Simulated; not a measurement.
# BiLi, PBE: a self-consistent calculation at fixed positions

Program: an electronic-structure code (development build), plane waves with its own PAW datasets. The cell is a known structure type with other elements put in, at an estimated volume. It was generated, and needn't be a real material.

## Input

Lengths are in Å, energies in eV and positions fractional. Keys for the starting density, mixing and convergence are left out.

```yaml
crystal:
  lattice:
    - [2.547877, 1.471014, 2.107651]
    - [-2.547877, 1.471014, 2.107651]
    - [0.0, -2.942039, 2.107651]
  atoms:
    - { symbol: Bi, position: [0.0, 0.0, 0.0] }
    - { symbol: Li, position: [0.5, 0.5, 0.5] }
kpoints:
  mp_grid: { grid: [5, 5, 5], shift: [0.5, 0.5, 0.5] }
magnetization:
  spin_polarized: false
scf:
  occupations: { method: fermi_dirac }
  lower_state_search: "off"
hamiltonian:
  pseudopotentials: { kind: paw }
  xc: pbe
basis:
  ecutwfc: 420
```

## Result

- Free energy: -12601.9867 eV per cell, -6300.9934 eV per atom (its zero depends on the PAW datasets)
- Energy extrapolated to zero smearing: -12601.9761 eV per cell
- Valence electrons: 18
- k-points at the start of the run: 19
- Spin: not polarised

Electrons near each atom are the smooth valence density's integral over a sphere (radii in Å: Bi 1.40, Li 1.40). The spheres may overlap, only waves up to 11 Å⁻¹ are summed, and the values aren't ionic charges.

| Atom | Electrons |
|---|---|
| Bi 1 | 12.82 |
| Li 2 | 2.55 |

Long-wave Fourier components of the smooth valence density, as its integral over the cell times exp(-iG·r), in electrons:

| h k l | d, Å | Re | Im |
|---|---|---|---|
| 0 0 1 | 3.619 | 7.42 | 0.00 |
| 0 1 0 | 3.619 | 7.42 | 0.00 |
| 1 0 0 | 3.619 | 7.42 | 0.00 |
| 1 0 1 | 2.570 | 8.18 | 0.00 |
| 0 1 1 | 2.570 | 8.18 | 0.00 |
| 1 1 0 | 2.570 | 8.18 | 0.00 |
| 1 -1 0 | 2.548 | 8.09 | 0.00 |
| 0 1 -1 | 2.548 | 8.09 | 0.00 |
| 1 0 -1 | 2.548 | 8.09 | 0.00 |
| 1 1 1 | 2.108 | 3.26 | 0.00 |
| 1 1 -1 | 2.083 | 3.17 | 0.00 |
| 1 -1 1 | 2.083 | 3.17 | 0.00 |
| 1 -1 -1 | 2.083 | 3.17 | 0.00 |
| 0 0 2 | 1.809 | 4.99 | 0.00 |

This state isn't known to be the ground state.
